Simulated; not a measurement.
# Ti8O15, r2SCAN +U: a self-consistent calculation at fixed positions

Program: an electronic-structure code (development build), plane waves with its own PAW datasets. The cell is a crystal's, with a point defect. It was generated, and needn't be a real material.

## Input

Lengths are in Å, energies in eV and positions fractional. Keys for the starting density, mixing and convergence are left out.

```yaml
crystal:
  lattice:
    - [4.60355803, 4.60355803, 0.0]
    - [-4.60355803, 4.60355803, 0.0]
    - [0.0, 0.0, 5.93858987]
  atoms:
    - { symbol: Ti, position: [0.0, 0.008198828, 0.010457688] }
    - { symbol: Ti, position: [0.0, 0.008198828, 0.489542312], spin: 1.0 }
    - { symbol: Ti, position: [0.5, 0.5, 0.0] }
    - { symbol: Ti, position: [0.5, 0.5, 0.5] }
    - { symbol: Ti, position: [0.5, 0.0, 0.25] }
    - { symbol: Ti, position: [0.5, 0.0, 0.75] }
    - { symbol: Ti, position: [0.0, 0.5, 0.25] }
    - { symbol: Ti, position: [0.0, 0.487421587, 0.75], spin: 1.0 }
    - { symbol: O, position: [0.304, 0.0, 0.0] }
    - { symbol: O, position: [0.31337648, 0.999747118, 0.500322554] }
    - { symbol: O, position: [0.797888363, 0.500392218, 0.007795455] }
    - { symbol: O, position: [0.797888363, 0.500392218, 0.492204545] }
    - { symbol: O, position: [0.696, 0.0, 0.0] }
    - { symbol: O, position: [0.68662352, 0.999747118, 0.500322554] }
    - { symbol: O, position: [0.202111637, 0.500392218, 0.007795455] }
    - { symbol: O, position: [0.202111637, 0.500392218, 0.492204545] }
    - { symbol: O, position: [0.5, 0.696, 0.25] }
    - { symbol: O, position: [0.5, 0.696, 0.75] }
    - { symbol: O, position: [0.0, 0.202116982, 0.242197727] }
    - { symbol: O, position: [0.0, 0.192438193, 0.758336174] }
    - { symbol: O, position: [0.5, 0.304, 0.25] }
    - { symbol: O, position: [0.5, 0.304, 0.75] }
    - { symbol: O, position: [0.0, 0.797592375, 0.242483319] }
kpoints:
  mp_grid: { grid: [3, 3, 3], shift: [0.0, 0.0, 0.5] }
magnetization:
  spin_polarized: true
scf:
  occupations: { method: fermi_dirac, width: 0.0843 }
hamiltonian:
  pseudopotentials: { kind: paw }
  xc: r2scan
  hubbard:
    projectors: all-electron-ortho-atomic
    sites: [{ species: Ti, l: d, u_eff: 5.7 }]
basis:
  ecutwfc: 500
```

## Result

- Free energy: -28563.2396 eV per cell, -1241.8800 eV per atom (its zero depends on the PAW datasets)
- Energy extrapolated to zero smearing: -28563.2396 eV per cell
- Valence electrons: 186
- k-points at the start of the run: 10
- Spin: collinear
- Total spin moment of the cell: about 2.0 μB

Electrons near each atom are the smooth valence density's integral over a sphere (radii in Å: Ti 1.40, O 0.95). The spheres may overlap, only waves up to 11 Å⁻¹ are summed, and the values aren't ionic charges. The spin moments are the program's own, from other spheres that don't overlap.

| Atom | Electrons | Spin moment, μB |
|---|---|---|
| Ti 1 | 11.70 | 0.04 |
| Ti 2 | 11.38 | 0.69 |
| Ti 3 | 11.83 | 0.00 |
| Ti 4 | 11.83 | 0.00 |
| Ti 5 | 11.83 | 0.00 |
| Ti 6 | 11.85 | 0.00 |
| Ti 7 | 11.89 | 0.02 |
| Ti 8 | 11.42 | 0.69 |
| O 9 | 5.85 | 0.00 |
| O 10 | 5.87 | -0.01 |
| O 11 | 5.85 | -0.01 |
| O 12 | 5.85 | -0.01 |
| O 13 | 5.85 | 0.00 |
| O 14 | 5.87 | -0.01 |
| O 15 | 5.85 | -0.01 |
| O 16 | 5.85 | -0.01 |
| O 17 | 5.85 | 0.00 |
| O 18 | 5.86 | 0.00 |
| O 19 | 5.88 | -0.01 |
| O 20 | 5.86 | -0.01 |
| O 21 | 5.85 | 0.00 |
| O 22 | 5.85 | 0.00 |
| O 23 | 5.85 | 0.00 |

Long-wave Fourier components of the smooth valence density, as its integral over the cell times exp(-iG·r), in electrons:

| h k l | d, Å | Re | Im |
|---|---|---|---|
| 0 1 0 | 6.510 | -2.40 | -7.32 |
| 1 0 0 | 6.510 | -7.25 | 0.00 |
| 0 0 1 | 5.939 | 0.77 | -8.18 |
| 1 1 0 | 4.604 | -1.97 | -6.93 |
| 1 -1 0 | 4.604 | -1.97 | 6.93 |
| 0 1 1 | 4.388 | 6.12 | -1.83 |
| 0 1 -1 | 4.388 | -5.86 | 1.24 |
| 1 0 1 | 4.388 | 1.30 | -6.93 |
| 1 0 -1 | 4.388 | 1.30 | 6.93 |
| 1 1 1 | 3.638 | 6.27 | -2.43 |
| 1 1 -1 | 3.638 | -4.88 | 1.92 |
| 1 -1 1 | 3.638 | -4.88 | -1.92 |
| 1 -1 -1 | 3.638 | 6.27 | 2.43 |
| 0 2 0 | 3.255 | 71.4 | -3.80 |

This state isn't known to be the ground state.
